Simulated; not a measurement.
# Cr2F11Ba2Rb, PBE: a self-consistent calculation at fixed positions

Program: an electronic-structure code (development build), plane waves with its own PAW datasets. The cell is a known structure type with other elements put in, then strained and with its atoms displaced. It was generated, and needn't be a real material.

## Input

Lengths are in Å, energies in eV and positions fractional. Keys for the starting density, mixing and convergence are left out.

```yaml
crystal:
  lattice:
    - [0.000176, 5.860774, -0.0001]
    - [5.861558, 0.000176, 1.1e-05]
    - [2.930853, 2.9306, -7.306368]
  atoms:
    - { symbol: Cr, position: [0.623532, 0.644247, 0.744561] }
    - { symbol: Cr, position: [0.349116, 0.378312, 0.250807] }
    - { symbol: F, position: [0.588901, 0.576336, 0.280974] }
    - { symbol: F, position: [0.589917, 0.159188, 0.261525] }
    - { symbol: F, position: [0.135423, 0.145684, 0.269189] }
    - { symbol: F, position: [0.141904, 0.570709, 0.277168] }
    - { symbol: F, position: [0.396156, 0.837762, 0.743853] }
    - { symbol: F, position: [0.403529, 0.414033, 0.724028] }
    - { symbol: F, position: [0.869117, 0.402908, 0.733756] }
    - { symbol: F, position: [0.861553, 0.859488, 0.728492] }
    - { symbol: F, position: [0.265301, 0.25628, 0.509727] }
    - { symbol: F, position: [0.734694, 0.749918, 0.526647] }
    - { symbol: F, position: [0.49356, 0.520816, 0.011466] }
    - { symbol: Ba, position: [0.775108, 0.23082, 0.509147] }
    - { symbol: Ba, position: [0.246831, 0.735726, 0.499611] }
    - { symbol: Rb, position: [0.980942, 0.99185, 0.012312] }
kpoints:
  mp_grid: { grid: [4, 4, 3], shift: [0.5, 0.5, 0.5] }
magnetization:
  spin_polarized: false
scf:
  occupations: { method: fermi_dirac }
  lower_state_search: "off"
hamiltonian:
  pseudopotentials: { kind: paw }
  xc: pbe
basis:
  ecutwfc: 420
```

## Result

- Free energy: -30827.8011 eV per cell, -1926.7376 eV per atom (its zero depends on the PAW datasets)
- Energy extrapolated to zero smearing: -30827.5216 eV per cell
- Valence electrons: 134
- k-points at the start of the run: 24
- Spin: not polarised

Electrons near each atom are the smooth valence density's integral over a sphere (radii in Å: Cr 1.40, F 0.96, Ba 1.40, Rb 1.40). The spheres may overlap, only waves up to 11 Å⁻¹ are summed, and the values aren't ionic charges.

| Atom | Electrons |
|---|---|
| Cr 1 | 15.94 |
| Cr 2 | 15.80 |
| F 3 | 6.73 |
| F 4 | 6.73 |
| F 5 | 6.79 |
| F 6 | 6.86 |
| F 7 | 6.78 |
| F 8 | 6.73 |
| F 9 | 6.72 |
| F 10 | 6.78 |
| F 11 | 6.74 |
| F 12 | 6.91 |
| F 13 | 6.79 |
| Ba 14 | 7.41 |
| Ba 15 | 7.40 |
| Rb 16 | 7.44 |

Long-wave Fourier components of the smooth valence density, as its integral over the cell times exp(-iG·r), in electrons:

| h k l | d, Å | Re | Im |
|---|---|---|---|
| 0 0 1 | 7.306 | -22.3 | 1.06 |
| 0 1 0 | 5.440 | -23.4 | 0.84 |
| 0 1 1 | 5.440 | -23.5 | 2.90 |
| 1 0 1 | 5.440 | -23.2 | -0.16 |
| 1 0 0 | 5.439 | -20.0 | -1.80 |
| 1 1 1 | 4.145 | 36.1 | -1.41 |
| 1 -1 0 | 4.144 | 36.9 | 8.18 |
| 0 1 -1 | 3.746 | 25.1 | -0.81 |
| 0 1 2 | 3.746 | 20.8 | 0.41 |
| 1 0 2 | 3.746 | 20.8 | 2.14 |
| 1 0 -1 | 3.746 | 21.4 | 1.19 |
| 0 0 2 | 3.653 | -35.0 | -4.10 |
| 1 1 2 | 3.605 | 11.1 | 1.57 |
| 1 1 0 | 3.605 | 7.36 | 1.06 |

This state isn't known to be the ground state.
